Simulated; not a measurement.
# ZrO2, PBE: a self-consistent calculation at fixed positions

Program: an electronic-structure code (development build), plane waves with its own PAW datasets. The cell is a known structure type with other elements put in, then strained and with its atoms displaced. It was generated, and needn't be a real material.

## Input

Lengths are in Å, energies in eV and positions fractional. Keys for the starting density, mixing and convergence are left out.

```yaml
crystal:
  lattice:
    - [0.023427, 2.547082, 2.50328]
    - [2.484993, 0.021778, 2.504929]
    - [2.510729, 2.574467, -0.003958]
  atoms:
    - { symbol: Zr, position: [0.01306, 0.010741, 0.942637] }
    - { symbol: O, position: [0.246418, 0.253696, 0.253936] }
    - { symbol: O, position: [0.790003, 0.769028, 0.701636] }
kpoints:
  mp_grid: { grid: [6, 6, 6], shift: [0.0, 0.5, 0.5] }
magnetization:
  spin_polarized: false
scf:
  occupations: { method: fermi_dirac, width: 0.0167 }
  lower_state_search: "off"
hamiltonian:
  pseudopotentials: { kind: paw }
  xc: pbe
basis:
  ecutwfc: 420
```

## Result

- Free energy: -5323.4998 eV per cell, -1774.4999 eV per atom (its zero depends on the PAW datasets)
- Energy extrapolated to zero smearing: -5323.4998 eV per cell
- Valence electrons: 24
- k-points at the start of the run: 108
- Spin: not polarised

Electrons near each atom are the smooth valence density's integral over a sphere (radii in Å: Zr 1.40, O 0.95). The spheres may overlap, only waves up to 11 Å⁻¹ are summed, and the values aren't ionic charges.

| Atom | Electrons |
|---|---|
| Zr 1 | 10.39 |
| O 2 | 5.84 |
| O 3 | 5.84 |

Long-wave Fourier components of the smooth valence density, as its integral over the cell times exp(-iG·r), in electrons:

| h k l | d, Å | Re | Im |
|---|---|---|---|
| 0 0 1 | 2.924 | 3.90 | 1.80 |
| 1 1 1 | 2.918 | 5.39 | 1.19 |
| 0 1 0 | 2.885 | 6.05 | -0.41 |
| 1 0 0 | 2.882 | 6.81 | -0.60 |
| 1 0 1 | 2.550 | -3.51 | 1.14 |
| 1 1 0 | 2.506 | -3.09 | 0.76 |
| 0 1 1 | 2.486 | -3.43 | 0.82 |
| 1 1 2 | 1.798 | 7.24 | 1.81 |
| 0 1 -1 | 1.789 | 7.19 | -2.07 |
| 2 1 1 | 1.785 | 7.49 | -0.50 |
| 1 0 -1 | 1.766 | 6.85 | -2.24 |
| 1 2 1 | 1.764 | 7.38 | -0.25 |
| 1 -1 0 | 1.763 | 7.42 | -0.25 |
| 1 0 2 | 1.541 | 1.98 | 1.03 |

This state isn't known to be the ground state.
